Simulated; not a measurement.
# KRbI6Pt, r2SCAN: a self-consistent calculation at fixed positions

Program: an electronic-structure code (development build), plane waves with its own PAW datasets. The cell is a crystal's, with a point defect. It was generated, and needn't be a real material.

## Input

Lengths are in Å, energies in eV and positions fractional. Keys for the starting density, mixing and convergence are left out.

```yaml
crystal:
  lattice:
    - [-0.029942, 5.741162, 5.492732]
    - [5.599888, -0.000106, 5.462896]
    - [5.636518, 5.747956, -0.036736]
  atoms:
    - { symbol: K, position: [0.258667, 0.271807, 0.206405] }
    - { symbol: Rb, position: [0.771934, 0.762594, 0.729981] }
    - { symbol: I, position: [0.222204, 0.249601, 0.768985] }
    - { symbol: I, position: [0.76386, 0.77647, 0.255577] }
    - { symbol: I, position: [0.737984, 0.213101, 0.262285] }
    - { symbol: I, position: [0.216244, 0.765107, 0.76934] }
    - { symbol: I, position: [0.241797, 0.730749, 0.252634] }
    - { symbol: I, position: [0.712359, 0.244215, 0.822403] }
    - { symbol: Pt, position: [0.01892, 0.022816, 0.974425] }
kpoints:
  mp_grid: { grid: [3, 3, 3], shift: [0.0, 0.0, 0.5] }
magnetization:
  spin_polarized: false
scf:
  occupations: { method: gaussian, width: 0.1822 }
  lower_state_search: "off"
hamiltonian:
  pseudopotentials: { kind: paw }
  xc: r2scan
total_charge: -2
basis:
  ecutwfc: 500
```

## Result

- Free energy: -62519.4301 eV per cell, -6946.6033 eV per atom (its zero depends on the PAW datasets)
- Energy extrapolated to zero smearing: -62519.4012 eV per cell
- Valence electrons: 140
- k-points at the start of the run: 14
- Spin: not polarised

Electrons near each atom are the smooth valence density's integral over a sphere (radii in Å: K 1.40, Rb 1.40, I 1.40, Pt 1.40). The spheres may overlap, only waves up to 11 Å⁻¹ are summed, and the values aren't ionic charges.

| Atom | Electrons |
|---|---|
| K 1 | 7.81 |
| Rb 2 | 7.46 |
| I 3 | 15.36 |
| I 4 | 15.21 |
| I 5 | 15.21 |
| I 6 | 15.22 |
| I 7 | 15.20 |
| I 8 | 15.24 |
| Pt 9 | 17.30 |

Long-wave Fourier components of the smooth valence density, as its integral over the cell times exp(-iG·r), in electrons:

| h k l | d, Å | Re | Im |
|---|---|---|---|
| 0 0 1 | 6.523 | 25.2 | 0.73 |
| 1 0 0 | 6.513 | 19.6 | -2.15 |
| 0 1 0 | 6.465 | 21.4 | -2.47 |
| 1 1 1 | 6.465 | 28.3 | -1.59 |
| 1 0 1 | 5.745 | 30.8 | 2.09 |
| 0 1 1 | 5.633 | 29.3 | -9.12 |
| 1 1 0 | 5.496 | 29.2 | 12.3 |
| 1 1 2 | 4.024 | 1.67 | 3.85 |
| 1 -1 0 | 4.020 | 0.70 | 0.11 |
| 0 1 -1 | 3.974 | -0.10 | -11.0 |
| 2 1 1 | 3.969 | 0.15 | 0.62 |
| 1 0 -1 | 3.958 | -2.44 | -7.38 |
| 1 2 1 | 3.910 | 1.61 | -2.53 |
| 1 0 2 | 3.450 | 0.95 | 5.17 |

This state isn't known to be the ground state.
